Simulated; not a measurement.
# InNSc3Se4Ge4, a composed functional: a self-consistent calculation at fixed positions

Program: an electronic-structure code (development build), plane waves with its own PAW datasets. The cell is a stack of two films. It was generated, and needn't be a real material.

## Input

Lengths are in Å, energies in eV and positions fractional. Keys for the starting density, mixing and convergence are left out.

```yaml
crystal:
  lattice:
    - [4.193713, -0.109005, 0.071964]
    - [-0.116373, 4.275768, 0.146064]
    - [0.266516, 0.506693, 15.671933]
  atoms:
    - { symbol: In, position: [0.793796, 0.087143, 0.233957] }
    - { symbol: "N", position: [0.299463, 0.576228, 0.073067] }
    - { symbol: Sc, position: [0.72858, 0.537872, 0.080085] }
    - { symbol: Sc, position: [0.214391, 0.112759, 0.071386] }
    - { symbol: Sc, position: [0.24719, 0.661574, 0.228891] }
    - { symbol: Se, position: [0.817171, 0.091783, 0.739789] }
    - { symbol: Se, position: [0.242146, 0.572411, 0.880242] }
    - { symbol: Se, position: [0.745675, 0.548146, 0.429392] }
    - { symbol: Se, position: [0.260988, 0.058718, 0.535971] }
    - { symbol: Ge, position: [0.757406, 0.196688, 0.89418] }
    - { symbol: Ge, position: [0.27687, 0.652055, 0.725903] }
    - { symbol: Ge, position: [0.755314, 0.395579, 0.576237] }
    - { symbol: Ge, position: [0.233558, 0.959592, 0.391486] }
kpoints:
  mp_grid: { grid: [4, 4, 2], shift: [0.0, 0.5, 0.0] }
magnetization:
  spin_polarized: false
scf:
  occupations: { method: gaussian, width: 0.0113 }
  lower_state_search: "off"
hamiltonian:
  pseudopotentials: { kind: paw }
  xc:
    exchange: { pbe: { weight: 1.0, kappa: 1.207, mu: 0.2253 } }
    correlation: lda
basis:
  ecutwfc: 420
```

## Result

- Free energy: -51952.9502 eV per cell, -3996.3808 eV per atom (its zero depends on the PAW datasets)
- Energy extrapolated to zero smearing: -51952.9502 eV per cell
- Valence electrons: 171
- k-points at the start of the run: 16
- Spin: not polarised

Electrons near each atom are the smooth valence density's integral over a sphere (radii in Å: In 1.40, N 1.02, Sc 1.40, Se 1.40, Ge 1.40). The spheres may overlap, only waves up to 11 Å⁻¹ are summed, and the values aren't ionic charges.

| Atom | Electrons |
|---|---|
| In 1 | 11.68 |
| N 2 | 5.08 |
| Sc 3 | 10.15 |
| Sc 4 | 9.84 |
| Sc 5 | 9.56 |
| Se 6 | 15.05 |
| Se 7 | 15.12 |
| Se 8 | 15.09 |
| Se 9 | 15.14 |
| Ge 10 | 12.77 |
| Ge 11 | 12.63 |
| Ge 12 | 12.80 |
| Ge 13 | 12.81 |

Long-wave Fourier components of the smooth valence density, as its integral over the cell times exp(-iG·r), in electrons:

| h k l | d, Å | Re | Im |
|---|---|---|---|
| 0 0 1 | 15.638 | -7.05 | 7.70 |
| 0 0 2 | 7.819 | 3.07 | 3.97 |
| 0 0 3 | 5.213 | -19.4 | -9.84 |
| 0 1 0 | 4.264 | -3.27 | -7.31 |
| 1 0 0 | 4.187 | 6.96 | -3.34 |
| 0 1 1 | 4.187 | -1.33 | -6.67 |
| 1 0 1 | 4.082 | -2.17 | -2.67 |
| 0 1 -1 | 4.045 | -20.0 | 4.31 |
| 1 0 -1 | 4.008 | 3.12 | -4.95 |
| 0 0 4 | 3.909 | -0.65 | 1.94 |
| 0 1 2 | 3.855 | -17.4 | -11.3 |
| 1 0 2 | 3.749 | -4.82 | -0.97 |
| 0 1 -2 | 3.641 | -3.67 | -11.0 |
| 1 0 -2 | 3.636 | -8.13 | -4.67 |

This state isn't known to be the ground state.
